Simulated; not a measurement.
# IrRb2F5, PBE +U: a self-consistent calculation at fixed positions

Program: an electronic-structure code (development build), plane waves with its own PAW datasets. The cell is a crystal's, with a point defect. It was generated, and needn't be a real material.

## Input

Lengths are in Å, energies in eV and positions fractional. Keys for the starting density, mixing and convergence are left out.

```yaml
crystal:
  lattice:
    - [2.718577, 5.349054, -0.208203]
    - [-3.038193, 5.533584, -0.245711]
    - [0.030109, -0.210376, 4.782465]
  atoms:
    - { symbol: Ir, position: [0.007971, 0.990041, 0.511561], spin: 1.0 }
    - { symbol: Rb, position: [0.671957, 0.679078, 0.204419] }
    - { symbol: Rb, position: [0.316887, 0.353228, 0.793973] }
    - { symbol: F, position: [0.166527, 0.142263, 0.287385] }
    - { symbol: F, position: [0.687858, 0.148634, 0.282859] }
    - { symbol: F, position: [0.147703, 0.68932, 0.273552] }
    - { symbol: F, position: [0.846247, 0.857958, 0.710806] }
    - { symbol: F, position: [0.841474, 0.307739, 0.725026] }
kpoints:
  mp_grid: { grid: [4, 4, 4], shift: [0.5, 0.0, 0.5] }
magnetization:
  spin_polarized: true
scf:
  occupations: { method: methfessel_paxton, width: 0.012 }
hamiltonian:
  pseudopotentials: { kind: paw }
  xc: pbe
  hubbard:
    sites: [{ species: Ir, l: d, u_eff: 2.78 }]
    projectors: all-electron-ortho-atomic
basis:
  ecutwfc: 420
```

## Result

- Free energy: -22511.8150 eV per cell, -2813.9769 eV per atom (its zero depends on the PAW datasets)
- Energy extrapolated to zero smearing: -22511.8150 eV per cell
- Valence electrons: 70
- k-points at the start of the run: 32
- Spin: collinear
- Total spin moment of the cell: about 0.0 μB

Electrons near each atom are the smooth valence density's integral over a sphere (radii in Å: Ir 1.40, Rb 1.40, F 0.96). The spheres may overlap, only waves up to 11 Å⁻¹ are summed, and the values aren't ionic charges. The spin moments are the program's own, from other spheres that don't overlap.

| Atom | Electrons | Spin moment, μB |
|---|---|---|
| Ir 1 | 16.51 | 0.00 |
| Rb 2 | 7.45 | 0.00 |
| Rb 3 | 7.45 | 0.00 |
| F 4 | 6.68 | 0.00 |
| F 5 | 6.72 | 0.00 |
| F 6 | 6.77 | -0.02 |
| F 7 | 6.74 | 0.00 |
| F 8 | 6.76 | 0.02 |

Eigenvalues of the Hubbard occupation matrices (spin up; spin down):

- Ir 1 5d: 0.28 0.33 0.99 0.99 0.99; 0.28 0.33 0.98 0.99 0.99

Long-wave Fourier components of the smooth valence density, as its integral over the cell times exp(-iG·r), in electrons:

| h k l | d, Å | Re | Im |
|---|---|---|---|
| 1 1 0 | 5.418 | 13.1 | 6.84 |
| 0 1 0 | 5.211 | 14.2 | -3.87 |
| 1 0 0 | 4.956 | 19.8 | 5.12 |
| 0 0 1 | 4.769 | -16.1 | -5.47 |
| 1 1 -1 | 3.741 | -9.05 | -0.45 |
| 0 1 -1 | 3.607 | -20.3 | 3.92 |
| 1 0 -1 | 3.491 | -8.81 | -3.99 |
| 1 1 1 | 3.438 | -17.3 | -2.01 |
| 0 1 1 | 3.435 | -8.74 | -2.91 |
| 1 0 1 | 3.384 | -19.5 | 2.81 |
| 1 2 0 | 3.146 | 2.83 | -0.34 |
| 2 1 0 | 2.978 | 12.9 | 1.89 |
| 1 -1 0 | 2.874 | 12.2 | 0.60 |
| 1 2 -1 | 2.727 | -3.09 | 2.99 |

This state isn't known to be the ground state.
